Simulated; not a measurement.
# Lu2Si2Au2, a composed functional: a self-consistent calculation at fixed positions

Program: an electronic-structure code (development build), plane waves with its own PAW datasets. The cell is strained, with displaced atoms. It was generated, and needn't be a real material.

## Input

Lengths are in Å, energies in eV and positions fractional. Keys for the starting density, mixing and convergence are left out.

```yaml
crystal:
  lattice:
    - [2.142158, 3.704675, -0.016216]
    - [-2.143933, 3.705699, -0.008184]
    - [-0.013461, -0.023608, 7.211664]
  atoms:
    - { symbol: Lu, position: [0.055936, 0.046466, 0.986393] }
    - { symbol: Lu, position: [0.974358, 0.009605, 0.496812] }
    - { symbol: Si, position: [0.313526, 0.291956, 0.292176] }
    - { symbol: Si, position: [0.395991, 0.307911, 0.735391] }
    - { symbol: Au, position: [0.667503, 0.66484, 0.224292] }
    - { symbol: Au, position: [0.602262, 0.689686, 0.761368] }
kpoints:
  mp_grid: { grid: [5, 5, 3], shift: [0.0, 0.0, 0.0] }
magnetization:
  spin_polarized: false
scf:
  occupations: { method: fermi_dirac }
  lower_state_search: "off"
hamiltonian:
  pseudopotentials: { kind: paw }
  xc: { exchange: r2scan, correlation: pbesol }
basis:
  ecutwfc: 500
```

## Result

- Free energy: -57151.4319 eV per cell, -9525.2387 eV per atom (its zero depends on the PAW datasets)
- Energy extrapolated to zero smearing: -57151.4037 eV per cell
- Valence electrons: 96
- k-points at the start of the run: 38
- Spin: not polarised

Electrons near each atom are the smooth valence density's integral over a sphere (radii in Å: Lu 1.40, Si 1.40, Au 1.40). The spheres may overlap, only waves up to 11 Å⁻¹ are summed, and the values aren't ionic charges.

| Atom | Electrons |
|---|---|
| Lu 1 | 22.95 |
| Lu 2 | 22.92 |
| Si 3 | 3.63 |
| Si 4 | 3.89 |
| Au 5 | 18.15 |
| Au 6 | 18.33 |

Long-wave Fourier components of the smooth valence density, as the integral over the cell of the density times exp(-iG·r), in electrons:

| h k l | d, Å | Re | Im |
|---|---|---|---|
| 0 0 1 | 7.212 | 2.79 | 1.77 |
| 0 1 0 | 3.711 | 24.2 | 14.5 |
| 1 0 0 | 3.709 | 16.9 | 13.9 |
| 1 1 0 | 3.705 | 22.0 | -32.0 |
| 0 0 2 | 3.606 | 8.32 | 2.19 |
| 1 0 -1 | 3.307 | -5.94 | -2.94 |
| 1 1 -1 | 3.304 | -6.26 | -20.2 |
| 0 1 -1 | 3.300 | -1.50 | -3.66 |
| 0 1 1 | 3.300 | -2.60 | 1.71 |
| 1 0 1 | 3.290 | 1.09 | -9.78 |
| 1 1 1 | 3.287 | -2.73 | -11.2 |
| 1 0 -2 | 2.594 | 40.3 | -19.7 |
| 1 1 -2 | 2.593 | 35.7 | 5.66 |
| 0 1 -2 | 2.586 | 36.7 | -25.9 |

This state isn't known to be the ground state.
